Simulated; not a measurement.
# Te2LuK, LDA with spin-orbit coupling: a self-consistent calculation at fixed positions

Program: an electronic-structure code (development build), plane waves with its own PAW datasets. The cell is a known structure type with other elements put in, at an estimated volume, with no exact symmetry. It was generated, and needn't be a real material.

## Input

Lengths are in Å, energies in eV and positions fractional. Keys for the starting density, mixing and convergence are left out.

```yaml
crystal:
  lattice:
    - [4.12767779, -0.00945989, 0.05123548]
    - [-2.07203205, 3.59816953, -0.06205132]
    - [0.10312514, -2.47581511, 7.97038222]
  atoms:
    - { symbol: Te, position: [0.231794, 0.462565, 0.697282] }
    - { symbol: Te, position: [0.753167, 0.531107, 0.300476] }
    - { symbol: Lu, position: [0.514297, 0.009053, 0.49967] }
    - { symbol: K, position: [0.011622, 0.992513, 0.997286] }
kpoints:
  mp_grid: { grid: [5, 5, 3], shift: [0.5, 0.5, 0.0] }
magnetization:
  noncollinear: true
  spin_orbit: true
scf:
  occupations: { method: methfessel_paxton, width: 0.1489 }
hamiltonian:
  pseudopotentials: { kind: paw_fr }
  xc: lda
basis:
  ecutwfc: 420
```

## Result

- Free energy: -29670.3535 eV per cell, -7417.5884 eV per atom (its zero depends on the PAW datasets)
- Energy extrapolated to zero smearing: -29670.3535 eV per cell
- Valence electrons: 66
- k-points at the start of the run: 38
- Spin: spinor wavefunctions, with every site's spin moment under 0.01 μB

Electrons near each atom are the smooth valence density's integral over a sphere (radii in Å: Te 1.40, Lu 1.40, K 1.40). The spheres may overlap, only waves up to 11 Å⁻¹ are summed, and the values aren't ionic charges.

| Atom | Electrons |
|---|---|
| Te 1 | 14.36 |
| Te 2 | 14.35 |
| Lu 3 | 23.05 |
| K 4 | 7.86 |

Long-wave Fourier components of the smooth valence density, as its integral over the cell times exp(-iG·r), in electrons:

| h k l | d, Å | Re | Im |
|---|---|---|---|
| 0 0 1 | 7.943 | -24.7 | 0.02 |
| 0 0 2 | 3.971 | 7.26 | 0.03 |
| 0 1 -1 | 3.563 | -10.6 | 1.32 |
| 1 0 0 | 3.538 | -11.5 | 1.34 |
| 1 -1 0 | 3.529 | -9.80 | 0.02 |
| 1 -1 1 | 3.463 | 3.26 | -1.88 |
| 0 1 0 | 3.421 | 3.45 | -1.20 |
| 1 0 -1 | 3.411 | 3.61 | -3.02 |
| 0 1 -2 | 3.104 | 40.4 | -0.90 |
| 1 0 1 | 3.079 | 40.4 | -0.84 |
| 1 -1 -1 | 3.030 | 39.2 | -0.95 |
| 1 -1 2 | 2.909 | -3.20 | 0.44 |
| 1 0 -2 | 2.843 | -1.94 | 1.39 |
| 0 1 1 | 2.842 | -2.60 | 1.47 |

This state isn't known to be the ground state.
